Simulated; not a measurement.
# Au2EuSi2, PBE: a self-consistent calculation at fixed positions

Program: an electronic-structure code (development build), plane waves with its own PAW datasets. The cell is a known structure type with other elements put in, then strained and with its atoms displaced. It was generated, and needn't be a real material.

## Input

Lengths are in Å, energies in eV and positions fractional. Keys for the starting density, mixing and convergence are left out.

```yaml
crystal:
  lattice:
    - [-0.012762, 4.475394, -0.008228]
    - [4.456898, -0.012762, -0.021205]
    - [2.247579, 2.241214, -5.352852]
  atoms:
    - { symbol: Au, position: [0.708925, 0.222233, 0.532786] }
    - { symbol: Au, position: [0.263305, 0.764118, 0.491588] }
    - { symbol: Eu, position: [0.003388, 0.025354, 0.004597] }
    - { symbol: Si, position: [0.390086, 0.371393, 0.231889] }
    - { symbol: Si, position: [0.615926, 0.603505, 0.772176] }
kpoints:
  mp_grid: { grid: [5, 5, 4], shift: [0.5, 0.5, 0.0] }
magnetization:
  spin_polarized: false
scf:
  occupations: { method: fermi_dirac }
  lower_state_search: "off"
hamiltonian:
  pseudopotentials: { kind: paw }
  xc: pbe
basis:
  ecutwfc: 420
```

## Result

- Free energy: -36332.6894 eV per cell, -7266.5379 eV per atom (its zero depends on the PAW datasets)
- Energy extrapolated to zero smearing: -36332.2385 eV per cell
- Valence electrons: 63
- k-points at the start of the run: 51
- Spin: not polarised

Electrons near each atom are the smooth valence density's integral over a sphere (radii in Å: Au 1.40, Eu 1.40, Si 1.40). The spheres may overlap, only waves up to 11 Å⁻¹ are summed, and the values aren't ionic charges.

| Atom | Electrons |
|---|---|
| Au 1 | 17.88 |
| Au 2 | 17.87 |
| Eu 3 | 14.65 |
| Si 4 | 3.27 |
| Si 5 | 3.32 |

Long-wave Fourier components of the smooth valence density, as its integral over the cell times exp(-iG·r), in electrons:

| h k l | d, Å | Re | Im |
|---|---|---|---|
| 0 0 1 | 5.338 | -17.5 | 2.04 |
| 1 0 1 | 4.133 | 10.2 | -0.50 |
| 0 1 1 | 4.127 | 8.74 | -2.49 |
| 1 0 0 | 4.122 | 4.07 | -0.64 |
| 0 1 0 | 4.099 | 12.7 | -2.02 |
| 1 -1 0 | 3.167 | -12.1 | 0.05 |
| 1 1 1 | 3.149 | -11.9 | -3.26 |
| 0 1 2 | 2.794 | 6.85 | -1.59 |
| 1 0 2 | 2.790 | 11.8 | -0.87 |
| 1 0 -1 | 2.780 | 16.1 | 1.12 |
| 0 1 -1 | 2.768 | 4.09 | -1.77 |
| 1 -1 -1 | 2.729 | 29.8 | 3.98 |
| 1 1 2 | 2.723 | 30.0 | -2.55 |
| 1 -1 1 | 2.719 | 30.0 | 0.26 |

This state isn't known to be the ground state.
